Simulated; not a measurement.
# F2GeSc6, a composed functional: a self-consistent calculation at fixed positions

Program: an electronic-structure code (development build), plane waves with its own PAW datasets. The cell is a known structure type with other elements put in, at an estimated volume. It was generated, and needn't be a real material.

## Input

Lengths are in Å, energies in eV and positions fractional. Keys for the starting density, mixing and convergence are left out.

```yaml
crystal:
  lattice:
    - [6.994931, 0.0, 0.0]
    - [-3.497465, 6.057792, 0.0]
    - [0.0, 0.0, 3.54378]
  atoms:
    - { symbol: F, position: [0.3333, 0.6667, 0.0] }
    - { symbol: F, position: [0.6667, 0.3333, 0.0] }
    - { symbol: Ge, position: [0.0, 0.0, 0.5] }
    - { symbol: Sc, position: [0.6126, 0.0, 0.5] }
    - { symbol: Sc, position: [0.3874, 0.3874, 0.5] }
    - { symbol: Sc, position: [0.0, 0.6126, 0.5] }
    - { symbol: Sc, position: [0.2386, 0.0, 0.0] }
    - { symbol: Sc, position: [0.7614, 0.7614, 0.0] }
    - { symbol: Sc, position: [0.0, 0.2386, 0.0] }
kpoints:
  mp_grid: { grid: [2, 2, 3], shift: [0, 0, 0] }
magnetization:
  spin_polarized: false
scf:
  occupations: { method: fermi_dirac }
hamiltonian:
  pseudopotentials: { kind: paw }
  xc:
    exchange: pbe
    correlation: pbe
    exx: { coeff: 0.22, omega: 0.118 }
basis:
  ecutwfc: 420
```

## Result

The hybrid ran on the mesh above. Its free energy and density were then corrected to a 3×3×5 mesh, by adding the change that a PBE run showed between the two meshes.

- Free energy: -18726.3340 eV per cell, -2080.7038 eV per atom (its zero depends on the PAW datasets)
- Valence electrons: 94
- k-points at the start of the run: 6
- Spin: not polarised

Electrons near each atom are the smooth valence density's integral over a sphere (radii in Å: F 0.96, Ge 1.40, Sc 1.40). The spheres may overlap, only waves up to 11 Å⁻¹ are summed, and the values aren't ionic charges.

| Atom | Electrons |
|---|---|
| F 1 | 6.66 |
| F 2 | 6.66 |
| Ge 3 | 13.98 |
| Sc 4 | 9.55 |
| Sc 5 | 9.55 |
| Sc 6 | 9.55 |
| Sc 7 | 9.98 |
| Sc 8 | 9.98 |
| Sc 9 | 9.98 |

Long-wave Fourier components of the smooth valence density, as its integral over the cell times exp(-iG·r), in electrons:

| h k l | d, Å | Re | Im |
|---|---|---|---|
| 0 1 0 | 6.058 | 12.2 | 0.00 |
| 1 0 0 | 6.058 | 12.2 | 0.00 |
| 1 -1 0 | 6.058 | 12.2 | 0.00 |
| 0 0 1 | 3.544 | 1.18 | 0.00 |
| 1 1 0 | 3.498 | 6.34 | 3.09 |
| 1 -2 0 | 3.498 | 6.34 | 3.09 |
| 2 -1 0 | 3.498 | 6.34 | -3.09 |
| 0 1 1 | 3.059 | -4.53 | 0.00 |
| 0 1 -1 | 3.059 | -4.53 | 0.00 |
| 1 0 1 | 3.059 | -4.53 | 0.00 |
| 1 0 -1 | 3.059 | -4.53 | 0.00 |
| 1 -1 1 | 3.059 | -4.54 | 0.00 |
| 1 -1 -1 | 3.059 | -4.54 | 0.00 |
| 0 2 0 | 3.029 | 6.23 | 0.00 |

This state isn't known to be the ground state.
